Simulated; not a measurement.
# O6Cu3LuBa2, LDA: a self-consistent calculation at fixed positions

Program: an electronic-structure code (development build), plane waves with its own PAW datasets. The cell is strained, with displaced atoms. It was generated, and needn't be a real material.

## Input

Lengths are in Å, energies in eV and positions fractional. Keys for the starting density, mixing and convergence are left out.

```yaml
crystal:
  lattice:
    - [3.794903, 0.069612, 0.044756]
    - [0.069612, 3.724684, 0.008614]
    - [0.138014, 0.026563, 11.783741]
  atoms:
    - { symbol: O, position: [0.970471, 0.007388, 0.144144] }
    - { symbol: O, position: [0.056334, 0.027875, 0.834047] }
    - { symbol: Cu, position: [0.0204, 0.991951, 0.356904] }
    - { symbol: Cu, position: [0.988452, 0.034241, 0.638635] }
    - { symbol: Lu, position: [0.476705, 0.470154, 0.507361] }
    - { symbol: Ba, position: [0.471915, 0.458533, 0.203792] }
    - { symbol: Ba, position: [0.429871, 0.561046, 0.825076] }
    - { symbol: Cu, position: [0.013667, 0.022104, 0.010078] }
    - { symbol: O, position: [0.045539, 0.466177, 0.374049] }
    - { symbol: O, position: [0.47472, 0.047454, 0.369379] }
    - { symbol: O, position: [0.975634, 0.573022, 0.610763] }
    - { symbol: O, position: [0.547173, 0.992641, 0.622207] }
kpoints:
  mp_grid: { grid: [5, 5, 2], shift: [0.5, 0.0, 0.0] }
magnetization:
  spin_polarized: false
scf:
  occupations: { method: fermi_dirac }
  lower_state_search: "off"
hamiltonian:
  pseudopotentials: { kind: paw }
  xc: lda
basis:
  ecutwfc: 420
```

## Result

- Free energy: -49056.1348 eV per cell, -4088.0112 eV per atom (its zero depends on the PAW datasets)
- Energy extrapolated to zero smearing: -49056.1137 eV per cell
- Valence electrons: 138
- k-points at the start of the run: 26
- Spin: not polarised

Electrons near each atom are the smooth valence density's integral over a sphere (radii in Å: O 0.95, Cu 1.40, Lu 1.40, Ba 1.40). The spheres may overlap, only waves up to 11 Å⁻¹ are summed, and the values aren't ionic charges.

| Atom | Electrons |
|---|---|
| O 1 | 5.80 |
| O 2 | 5.65 |
| Cu 3 | 19.79 |
| Cu 4 | 19.93 |
| Lu 5 | 23.09 |
| Ba 6 | 7.49 |
| Ba 7 | 7.56 |
| Cu 8 | 19.59 |
| O 9 | 5.73 |
| O 10 | 5.74 |
| O 11 | 5.74 |
| O 12 | 5.76 |

Long-wave Fourier components of the smooth valence density, as its integral over the cell times exp(-iG·r), in electrons:

| h k l | d, Å | Re | Im |
|---|---|---|---|
| 0 0 1 | 11.781 | -32.7 | -1.17 |
| 0 0 2 | 5.891 | 18.7 | -3.00 |
| 0 0 3 | 3.927 | 19.1 | 2.84 |
| 1 0 0 | 3.792 | 28.6 | -8.86 |
| 0 1 0 | 3.723 | 29.1 | -8.97 |
| 1 0 1 | 3.635 | 14.3 | -0.80 |
| 1 0 -1 | 3.585 | 18.7 | 1.59 |
| 0 1 1 | 3.554 | 14.6 | 1.75 |
| 0 1 -1 | 3.546 | 19.1 | 3.72 |
| 1 0 2 | 3.223 | 4.18 | -3.33 |
| 1 0 -2 | 3.155 | -15.5 | 0.76 |
| 0 1 2 | 3.153 | -8.62 | -6.11 |
| 0 1 -2 | 3.141 | -6.60 | -1.97 |
| 0 0 4 | 2.945 | -19.1 | -12.8 |

This state isn't known to be the ground state.
